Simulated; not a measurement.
# Te2F6Cu2, PBE: a self-consistent calculation at fixed positions

Program: an electronic-structure code (development build), plane waves with its own PAW datasets. The cell is a known structure type with other elements put in, then strained and with its atoms displaced. It was generated, and needn't be a real material.

## Input

Lengths are in Å, energies in eV and positions fractional. Keys for the starting density, mixing and convergence are left out.

```yaml
crystal:
  lattice:
    - [-2.879233, 2.888926, 3.85508]
    - [2.945519, -2.913371, 3.922873]
    - [2.886568, 2.920706, -3.873345]
  atoms:
    - { symbol: Te, position: [0.99794, 0.005143, 0.971762] }
    - { symbol: Te, position: [0.511026, 0.518589, 0.035127] }
    - { symbol: F, position: [0.747857, 0.260979, 0.997331] }
    - { symbol: F, position: [0.223238, 0.311906, 0.514078] }
    - { symbol: F, position: [0.284565, 0.795128, 0.088994] }
    - { symbol: F, position: [0.726984, 0.738919, 0.491534] }
    - { symbol: Cu, position: [0.490836, 0.982896, 0.490026] }
    - { symbol: Cu, position: [0.026948, 0.49321, 0.537137] }
    - { symbol: F, position: [0.744499, 0.260223, 0.488426] }
    - { symbol: F, position: [0.257142, 0.737573, 0.503015] }
kpoints:
  mp_grid: { grid: [4, 4, 5], shift: [0.0, 0.5, 0.0] }
magnetization:
  spin_polarized: false
scf:
  occupations: { method: fermi_dirac }
  lower_state_search: "off"
hamiltonian:
  pseudopotentials: { kind: paw }
  xc: pbe
basis:
  ecutwfc: 420
```

## Result

- Free energy: -32045.9908 eV per cell, -3204.5991 eV per atom (its zero depends on the PAW datasets)
- Energy extrapolated to zero smearing: -32045.9250 eV per cell
- Valence electrons: 112
- k-points at the start of the run: 40
- Spin: not polarised

Electrons near each atom are the smooth valence density's integral over a sphere (radii in Å: Te 1.40, F 0.96, Cu 1.40). The spheres may overlap, only waves up to 11 Å⁻¹ are summed, and the values aren't ionic charges.

| Atom | Electrons |
|---|---|
| Te 1 | 14.24 |
| Te 2 | 14.51 |
| F 3 | 6.81 |
| F 4 | 7.00 |
| F 5 | 6.94 |
| F 6 | 6.92 |
| Cu 7 | 19.91 |
| Cu 8 | 20.47 |
| F 9 | 6.73 |
| F 10 | 6.72 |

Long-wave Fourier components of the smooth valence density, as its integral over the cell times exp(-iG·r), in electrons:

| h k l | d, Å | Re | Im |
|---|---|---|---|
| 0 1 0 | 4.704 | -2.37 | 2.30 |
| 0 1 -1 | 4.668 | 0.40 | -0.44 |
| 1 0 0 | 4.640 | -1.95 | -2.66 |
| 1 0 -1 | 4.628 | 1.03 | -4.74 |
| 0 0 1 | 4.121 | -22.3 | -0.94 |
| 1 -1 0 | 4.110 | -22.0 | 8.20 |
| 1 1 -1 | 3.889 | 64.9 | 1.95 |
| 1 -1 -1 | 2.916 | 38.3 | -7.26 |
| 1 -1 1 | 2.905 | 36.1 | -6.45 |
| 0 2 -1 | 2.848 | -0.89 | -11.0 |
| 1 1 0 | 2.839 | -0.44 | -5.01 |
| 1 1 -2 | 2.818 | -1.39 | -4.60 |
| 2 0 -1 | 2.802 | -0.96 | 2.43 |
| 0 1 1 | 2.482 | 6.64 | -3.11 |

This state isn't known to be the ground state.
